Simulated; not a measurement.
# Au2Y2Br4, PBE: a self-consistent calculation at fixed positions

Program: an electronic-structure code (development build), plane waves with its own PAW datasets. The cell is a known structure type with other elements put in, at an estimated volume. It was generated, and needn't be a real material.

## Input

Lengths are in Å, energies in eV and positions fractional. Keys for the starting density, mixing and convergence are left out.

```yaml
crystal:
  lattice:
    - [2.137947, 3.703029, 0.0]
    - [-2.137947, 3.703029, 0.0]
    - [0.0, 0.0, 14.782381]
  atoms:
    - { symbol: Au, position: [0.3333, 0.3334, 0.25] }
    - { symbol: Au, position: [0.6666, 0.6667, 0.75] }
    - { symbol: "Y", position: [0.0, 0.0, 0.0] }
    - { symbol: "Y", position: [0.0, 0.0, 0.5] }
    - { symbol: Br, position: [0.3333, 0.3334, 0.0816] }
    - { symbol: Br, position: [0.6666, 0.6667, 0.5816] }
    - { symbol: Br, position: [0.3333, 0.3334, 0.4184] }
    - { symbol: Br, position: [0.6667, 0.6667, 0.9184] }
kpoints:
  mp_grid: { grid: [5, 5, 2], shift: [0.0, 0.0, 0.0] }
magnetization:
  spin_polarized: false
scf:
  occupations: { method: fermi_dirac, width: 0.0266 }
  lower_state_search: "off"
hamiltonian:
  pseudopotentials: { kind: paw }
  xc: pbe
basis:
  ecutwfc: 420
```

## Result

- Free energy: -45131.4070 eV per cell, -5641.4259 eV per atom (its zero depends on the PAW datasets)
- Energy extrapolated to zero smearing: -45131.4011 eV per cell
- Valence electrons: 88
- k-points at the start of the run: 26
- Spin: not polarised

Electrons near each atom are the smooth valence density's integral over a sphere (radii in Å: Au 1.40, Y 1.40, Br 1.40). The spheres may overlap, only waves up to 11 Å⁻¹ are summed, and the values aren't ionic charges.

| Atom | Electrons |
|---|---|
| Au 1 | 17.84 |
| Au 2 | 17.84 |
| Y 3 | 9.04 |
| Y 4 | 9.04 |
| Br 5 | 6.33 |
| Br 6 | 6.33 |
| Br 7 | 6.33 |
| Br 8 | 6.33 |

Long-wave Fourier components of the smooth valence density, as its integral over the cell times exp(-iG·r), in electrons:

| h k l | d, Å | Re | Im |
|---|---|---|---|
| 0 0 2 | 7.391 | -3.84 | 0.00 |
| 0 1 0 | 3.703 | -8.63 | 0.01 |
| 1 0 0 | 3.703 | -8.63 | -0.01 |
| 1 1 0 | 3.703 | -8.62 | 0.00 |
| 0 0 4 | 3.696 | 34.0 | 0.00 |
| 0 1 1 | 3.592 | -29.6 | 0.01 |
| 0 1 -1 | 3.592 | 29.6 | -0.01 |
| 1 0 1 | 3.592 | -29.6 | -0.01 |
| 1 0 -1 | 3.592 | 29.6 | 0.01 |
| 1 1 1 | 3.592 | 29.6 | 0.00 |
| 1 1 -1 | 3.592 | -29.6 | 0.00 |
| 0 1 2 | 3.311 | 20.8 | 0.00 |
| 0 1 -2 | 3.311 | 20.8 | 0.00 |
| 1 0 2 | 3.311 | 20.8 | 0.00 |

This state isn't known to be the ground state.
